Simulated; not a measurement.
# Ge, r2SCAN with spin-orbit coupling: a self-consistent calculation at fixed positions

Program: an electronic-structure code (development build), plane waves with its own PAW datasets. The cell is a known structure type with other elements put in, then strained and with its atoms displaced. It was generated, and needn't be a real material.

## Input

Lengths are in Å, energies in eV and positions fractional. Keys for the starting density, mixing and convergence are left out.

```yaml
crystal:
  lattice:
    - [0.019662, 2.081908, 2.079611]
    - [2.073098, 0.048532, 2.050742]
    - [2.113691, 2.093631, 0.007939]
  atoms:
    - { symbol: Ge, position: [0.006743, 0.86674, 0.983246] }
kpoints:
  mp_grid: { grid: [7, 8, 7], shift: [0.0, 0.0, 0.0] }
magnetization:
  noncollinear: true
  spin_orbit: true
scf:
  occupations: { method: fermi_dirac }
hamiltonian:
  pseudopotentials: { kind: paw_fr }
  xc: r2scan
basis:
  ecutwfc: 500
```

## Result

- Free energy: -4299.5682 eV per cell, -4299.5682 eV per atom (its zero depends on the PAW datasets)
- Energy extrapolated to zero smearing: -4299.5619 eV per cell
- Valence electrons: 14
- k-points at the start of the run: 197
- Spin: spinor wavefunctions, with every site's spin moment under 0.01 μB

Electrons near each atom are the smooth valence density's integral over a sphere (radii in Å: Ge 1.40). The spheres may overlap, only waves up to 11 Å⁻¹ are summed, and the values aren't ionic charges.

| Atom | Electrons |
|---|---|
| Ge 1 | 12.78 |

Long-wave Fourier components of the smooth valence density, as its integral over the cell times exp(-iG·r), in electrons:

| h k l | d, Å | Re | Im |
|---|---|---|---|
| 1 1 1 | 2.419 | 5.22 | 6.58 |
| 0 0 1 | 2.406 | 8.33 | 0.88 |
| 1 0 0 | 2.388 | 8.32 | -0.35 |
| 0 1 0 | 2.344 | 5.50 | 6.10 |
| 0 1 1 | 2.083 | 4.41 | 6.07 |
| 1 0 1 | 2.063 | 7.43 | 0.47 |
| 1 1 0 | 2.061 | 5.21 | 5.31 |
| 1 1 2 | 1.487 | 3.00 | 4.73 |
| 1 0 -1 | 1.473 | 5.48 | -0.81 |
| 2 1 1 | 1.471 | 3.62 | 4.19 |
| 1 2 1 | 1.457 | -0.91 | 5.40 |
| 0 1 -1 | 1.445 | 4.04 | 3.63 |
| 1 -1 0 | 1.445 | 3.46 | -4.18 |
| 0 1 2 | 1.265 | 2.32 | 4.02 |

This state isn't known to be the ground state.
